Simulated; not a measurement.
# GeSrP2O8, PBE: a self-consistent calculation at fixed positions

Program: an electronic-structure code (development build), plane waves with its own PAW datasets. The cell is strained, with displaced atoms. It was generated, and needn't be a real material.

## Input

Lengths are in Å, energies in eV and positions fractional. Keys for the starting density, mixing and convergence are left out.

```yaml
crystal:
  lattice:
    - [3.973215, 2.550787, -0.007298]
    - [3.997164, -2.587942, 0.021983]
    - [0.514359, 0.039899, -7.440024]
  atoms:
    - { symbol: Ge, position: [0.992046, 0.993079, 0.00385] }
    - { symbol: Sr, position: [0.997228, 0.979268, 0.503193] }
    - { symbol: P, position: [0.383775, 0.35844, 0.789813] }
    - { symbol: P, position: [0.630157, 0.655506, 0.208191] }
    - { symbol: O, position: [0.225397, 0.251336, 0.948686] }
    - { symbol: O, position: [0.75741, 0.778841, 0.04582] }
    - { symbol: O, position: [0.30997, 0.313215, 0.59848] }
    - { symbol: O, position: [0.711188, 0.683726, 0.400434] }
    - { symbol: O, position: [0.727684, 0.219245, 0.810549] }
    - { symbol: O, position: [0.780504, 0.277776, 0.194709] }
    - { symbol: O, position: [0.273084, 0.755204, 0.181364] }
    - { symbol: O, position: [0.22872, 0.735911, 0.821074] }
kpoints:
  mp_grid: { grid: [4, 4, 3], shift: [0.0, 0.0, 0.0] }
magnetization:
  spin_polarized: false
scf:
  occupations: { method: fermi_dirac }
  lower_state_search: "off"
hamiltonian:
  pseudopotentials: { kind: paw }
  xc: pbe
basis:
  ecutwfc: 420
```

## Result

- Free energy: -13897.3204 eV per cell, -1158.1100 eV per atom (its zero depends on the PAW datasets)
- Energy extrapolated to zero smearing: -13897.3204 eV per cell
- Valence electrons: 82
- k-points at the start of the run: 26
- Spin: not polarised

Electrons near each atom are the smooth valence density's integral over a sphere (radii in Å: Ge 1.40, Sr 1.40, P 1.39, O 0.95). The spheres may overlap, only waves up to 11 Å⁻¹ are summed, and the values aren't ionic charges.

| Atom | Electrons |
|---|---|
| Ge 1 | 14.29 |
| Sr 2 | 7.97 |
| P 3 | 9.48 |
| P 4 | 9.22 |
| O 5 | 5.92 |
| O 6 | 5.99 |
| O 7 | 5.85 |
| O 8 | 5.86 |
| O 9 | 5.99 |
| O 10 | 5.84 |
| O 11 | 5.91 |
| O 12 | 5.86 |

Long-wave Fourier components of the smooth valence density, as its integral over the cell times exp(-iG·r), in electrons:

| h k l | d, Å | Re | Im |
|---|---|---|---|
| 0 0 1 | 7.441 | 17.0 | -0.06 |
| 0 1 0 | 4.336 | 10.7 | 1.41 |
| 1 0 0 | 4.296 | 11.7 | 0.97 |
| 1 1 0 | 3.976 | 17.8 | 2.90 |
| 1 0 1 | 3.796 | 19.2 | -1.08 |
| 0 1 1 | 3.791 | 20.0 | 1.18 |
| 0 0 2 | 3.720 | 9.84 | -0.10 |
| 0 1 -1 | 3.703 | -3.68 | -0.19 |
| 1 0 -1 | 3.649 | -4.11 | 0.43 |
| 1 1 1 | 3.609 | -3.43 | 0.41 |
| 1 1 -1 | 3.413 | 20.3 | 0.10 |
| 1 0 2 | 2.878 | 12.7 | -0.07 |
| 0 1 2 | 2.862 | 13.0 | 1.30 |
| 1 1 2 | 2.812 | -5.07 | 1.16 |

This state isn't known to be the ground state.
